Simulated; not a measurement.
# YRu2Si2, PBEsol: a self-consistent calculation at fixed positions

Program: an electronic-structure code (development build), plane waves with its own PAW datasets. The cell matches entry 1538179 of the Crystallography Open Database, at 0.979 times its volume per atom.

## Input

Lengths are in Å, energies in eV and positions fractional. Keys for the starting density, mixing and convergence are left out.

```yaml
crystal:
  lattice:
    - [0.0, 4.125837, 0.0]
    - [4.125837, 0.0, 0.0]
    - [2.062919, 2.062919, -4.734283]
  atoms:
    - { symbol: "Y", position: [0.0, 0.0, 0.0] }
    - { symbol: Ru, position: [0.75, 0.25, 0.5] }
    - { symbol: Ru, position: [0.25, 0.75, 0.5] }
    - { symbol: Si, position: [0.375, 0.375, 0.25] }
    - { symbol: Si, position: [0.625, 0.625, 0.75] }
kpoints:
  mp_grid: { grid: [5, 5, 4], shift: [0.0, 0.0, 0.0] }
magnetization:
  spin_polarized: false
scf:
  occupations: { method: fermi_dirac, width: 0.0535 }
  lower_state_search: "off"
hamiltonian:
  pseudopotentials: { kind: paw }
  xc: pbesol
basis:
  ecutwfc: 420
```

## Result

- Free energy: -16675.6984 eV per cell, -3335.1397 eV per atom (its zero depends on the PAW datasets)
- Energy extrapolated to zero smearing: -16675.6876 eV per cell
- Valence electrons: 51
- k-points at the start of the run: 33
- Spin: not polarised

Electrons near each atom are the smooth valence density's integral over a sphere (radii in Å: Y 1.40, Ru 1.40, Si 1.40). The spheres may overlap, only waves up to 11 Å⁻¹ are summed, and the values aren't ionic charges.

| Atom | Electrons |
|---|---|
| Y 1 | 8.89 |
| Ru 2 | 15.51 |
| Ru 3 | 15.51 |
| Si 4 | 4.05 |
| Si 5 | 4.05 |

Long-wave Fourier components of the smooth valence density, as its integral over the cell times exp(-iG·r), in electrons:

| h k l | d, Å | Re | Im |
|---|---|---|---|
| 0 0 1 | 4.734 | -18.1 | 0.00 |
| 0 1 0 | 3.782 | 4.06 | 0.00 |
| 0 1 1 | 3.782 | 4.06 | 0.00 |
| 1 0 0 | 3.782 | 4.06 | 0.00 |
| 1 0 1 | 3.782 | 4.06 | 0.00 |
| 1 1 1 | 2.917 | -11.8 | 0.00 |
| 1 -1 0 | 2.917 | -11.8 | 0.00 |
| 0 1 2 | 2.507 | 4.94 | 0.00 |
| 0 1 -1 | 2.507 | 4.95 | 0.00 |
| 1 0 2 | 2.507 | 4.94 | 0.00 |
| 1 0 -1 | 2.507 | 4.95 | 0.00 |
| 1 -1 1 | 2.484 | 19.8 | 0.00 |
| 1 -1 -1 | 2.484 | 19.8 | 0.00 |
| 1 1 0 | 2.484 | 19.8 | 0.00 |

This state isn't known to be the ground state.
